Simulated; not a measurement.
# Au8B8, RPBE: a self-consistent calculation at fixed positions

Program: an electronic-structure code (development build), plane waves with its own PAW datasets. The cell is a known structure type with other elements put in, then strained and with its atoms displaced. It was generated, and needn't be a real material.

## Input

Lengths are in Å, energies in eV and positions fractional. Keys for the starting density, mixing and convergence are left out.

```yaml
crystal:
  lattice:
    - [0.007343, -0.005713, 4.425012]
    - [5.591939, -5.578035, 2.228955]
    - [5.584635, 5.578074, -2.210452]
  atoms:
    - { symbol: Au, position: [0.000899, 0.631675, 0.385445] }
    - { symbol: Au, position: [0.565207, 0.105199, 0.607941] }
    - { symbol: Au, position: [0.730039, 0.874176, 0.118335] }
    - { symbol: Au, position: [0.629045, 0.377063, 0.887295] }
    - { symbol: Au, position: [0.029416, 0.402688, 0.614136] }
    - { symbol: Au, position: [0.359009, 0.650449, 0.10889] }
    - { symbol: Au, position: [0.241958, 0.127748, 0.880756] }
    - { symbol: Au, position: [0.405014, 0.882897, 0.378023] }
    - { symbol: B, position: [0.579419, 0.567284, 0.426926] }
    - { symbol: B, position: [0.12811, 0.068627, 0.568391] }
    - { symbol: B, position: [0.198965, 0.948827, 0.065618] }
    - { symbol: B, position: [0.149537, 0.435884, 0.922584] }
    - { symbol: B, position: [0.404725, 0.413735, 0.571594] }
    - { symbol: B, position: [0.866403, 0.588469, 0.096706] }
    - { symbol: B, position: [0.806848, 0.049364, 0.941561] }
    - { symbol: B, position: [0.822219, 0.953683, 0.448388] }
kpoints:
  mp_grid: { grid: [5, 3, 3], shift: [0.0, 0.0, 0.0] }
magnetization:
  spin_polarized: false
scf:
  occupations: { method: fermi_dirac }
  lower_state_search: "off"
hamiltonian:
  pseudopotentials: { kind: paw }
  xc: rpbe
basis:
  ecutwfc: 420
```

## Result

- Free energy: -106548.9989 eV per cell, -6659.3124 eV per atom (its zero depends on the PAW datasets)
- Energy extrapolated to zero smearing: -106548.9028 eV per cell
- Valence electrons: 176
- k-points at the start of the run: 23
- Spin: not polarised

Electrons near each atom are the smooth valence density's integral over a sphere (radii in Å: Au 1.40, B 1.15). The spheres may overlap, only waves up to 11 Å⁻¹ are summed, and the values aren't ionic charges.

| Atom | Electrons |
|---|---|
| Au 1 | 18.03 |
| Au 2 | 18.20 |
| Au 3 | 18.07 |
| Au 4 | 17.91 |
| Au 5 | 18.22 |
| Au 6 | 18.01 |
| Au 7 | 17.95 |
| Au 8 | 18.09 |
| B 9 | 2.52 |
| B 10 | 2.80 |
| B 11 | 2.81 |
| B 12 | 2.54 |
| B 13 | 3.04 |
| B 14 | 2.62 |
| B 15 | 2.68 |
| B 16 | 2.90 |

Long-wave Fourier components of the smooth valence density, as its integral over the cell times exp(-iG·r), in electrons:

| h k l | d, Å | Re | Im |
|---|---|---|---|
| 0 0 1 | 7.894 | -0.24 | -0.94 |
| 0 1 0 | 7.894 | 2.93 | 5.44 |
| 0 1 1 | 5.588 | 62.9 | -2.98 |
| 0 1 -1 | 5.575 | -62.2 | 3.29 |
| 1 1 0 | 4.119 | -24.0 | 0.88 |
| 1 1 -1 | 4.117 | 24.0 | -2.96 |
| 1 0 -1 | 4.110 | -14.2 | 1.39 |
| 1 0 0 | 4.109 | -14.2 | -5.92 |
| 0 0 2 | 3.947 | 23.8 | -0.06 |
| 0 2 0 | 3.947 | 13.7 | -0.14 |
| 0 1 2 | 3.534 | 4.36 | -1.31 |
| 0 2 1 | 3.534 | -8.64 | 8.72 |
| 0 1 -2 | 3.527 | -4.77 | 0.13 |
| 0 2 -1 | 3.527 | -10.0 | -6.06 |

This state isn't known to be the ground state.
